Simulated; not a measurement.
# RbMo6S8, a composed functional: a self-consistent calculation at fixed positions

Program: an electronic-structure code (development build), plane waves with its own PAW datasets. The cell is a known structure type with other elements put in, then strained and with its atoms displaced. It was generated, and needn't be a real material.

## Input

Lengths are in Å, energies in eV and positions fractional. Keys for the starting density, mixing and convergence are left out.

```yaml
crystal:
  lattice:
    - [6.793628, -0.057268, -0.092698]
    - [0.113242, 6.569348, 0.20757]
    - [0.07645, 0.369253, 6.769234]
  atoms:
    - { symbol: Rb, position: [0.999319, 0.994383, 0.002159] }
    - { symbol: Mo, position: [0.225645, 0.553188, 0.409254] }
    - { symbol: Mo, position: [0.427797, 0.222767, 0.572049] }
    - { symbol: Mo, position: [0.559268, 0.414008, 0.23704] }
    - { symbol: Mo, position: [0.756736, 0.43225, 0.584455] }
    - { symbol: Mo, position: [0.583, 0.765884, 0.432931] }
    - { symbol: Mo, position: [0.429104, 0.585288, 0.764434] }
    - { symbol: S, position: [0.121494, 0.393344, 0.744051] }
    - { symbol: S, position: [0.739614, 0.135226, 0.393914] }
    - { symbol: S, position: [0.400765, 0.728316, 0.130094] }
    - { symbol: S, position: [0.879061, 0.601202, 0.258557] }
    - { symbol: S, position: [0.272143, 0.867497, 0.605702] }
    - { symbol: S, position: [0.614312, 0.263793, 0.882845] }
    - { symbol: S, position: [0.258518, 0.255546, 0.24923] }
    - { symbol: S, position: [0.750984, 0.744154, 0.751272] }
kpoints:
  mp_grid: { grid: [3, 3, 3], shift: [0.0, 0.0, 0.5] }
magnetization:
  spin_polarized: false
scf:
  occupations: { method: fermi_dirac, width: 0.0325 }
  lower_state_search: "off"
hamiltonian:
  pseudopotentials: { kind: paw }
  xc: { exchange: { rpw86: 0.2, pbe: 0.8 }, correlation: vwn5 }
basis:
  ecutwfc: 420
```

## Result

- Free energy: -40769.5694 eV per cell, -2717.9713 eV per atom (its zero depends on the PAW datasets)
- Energy extrapolated to zero smearing: -40769.5552 eV per cell
- Valence electrons: 141
- k-points at the start of the run: 14
- Spin: not polarised

Electrons near each atom are the smooth valence density's integral over a sphere (radii in Å: Rb 1.40, Mo 1.40, S 1.32). The spheres may overlap, only waves up to 11 Å⁻¹ are summed, and the values aren't ionic charges.

| Atom | Electrons |
|---|---|
| Rb 1 | 7.53 |
| Mo 2 | 12.87 |
| Mo 3 | 12.84 |
| Mo 4 | 13.03 |
| Mo 5 | 12.94 |
| Mo 6 | 12.86 |
| Mo 7 | 12.89 |
| S 8 | 5.45 |
| S 9 | 5.57 |
| S 10 | 5.60 |
| S 11 | 5.48 |
| S 12 | 5.58 |
| S 13 | 5.52 |
| S 14 | 5.65 |
| S 15 | 5.54 |

Long-wave Fourier components of the smooth valence density, as its integral over the cell times exp(-iG·r), in electrons:

| h k l | d, Å | Re | Im |
|---|---|---|---|
| 1 0 0 | 6.794 | -36.2 | 0.52 |
| 0 0 1 | 6.755 | -34.6 | -0.47 |
| 0 1 0 | 6.549 | -35.6 | -0.94 |
| 0 1 1 | 4.918 | 15.4 | 1.76 |
| 1 0 -1 | 4.799 | 15.6 | -0.31 |
| 1 0 1 | 4.782 | 16.3 | -1.12 |
| 1 1 0 | 4.736 | 15.8 | 1.38 |
| 1 -1 0 | 4.695 | 12.3 | -0.13 |
| 0 1 -1 | 4.511 | 13.3 | -0.42 |
| 1 1 1 | 3.991 | 17.6 | 0.83 |
| 1 -1 -1 | 3.977 | 8.94 | 1.43 |
| 1 1 -1 | 3.773 | 7.44 | -0.09 |
| 1 -1 1 | 3.744 | 10.1 | -0.49 |
| 2 0 0 | 3.397 | -1.31 | -0.94 |

This state isn't known to be the ground state.
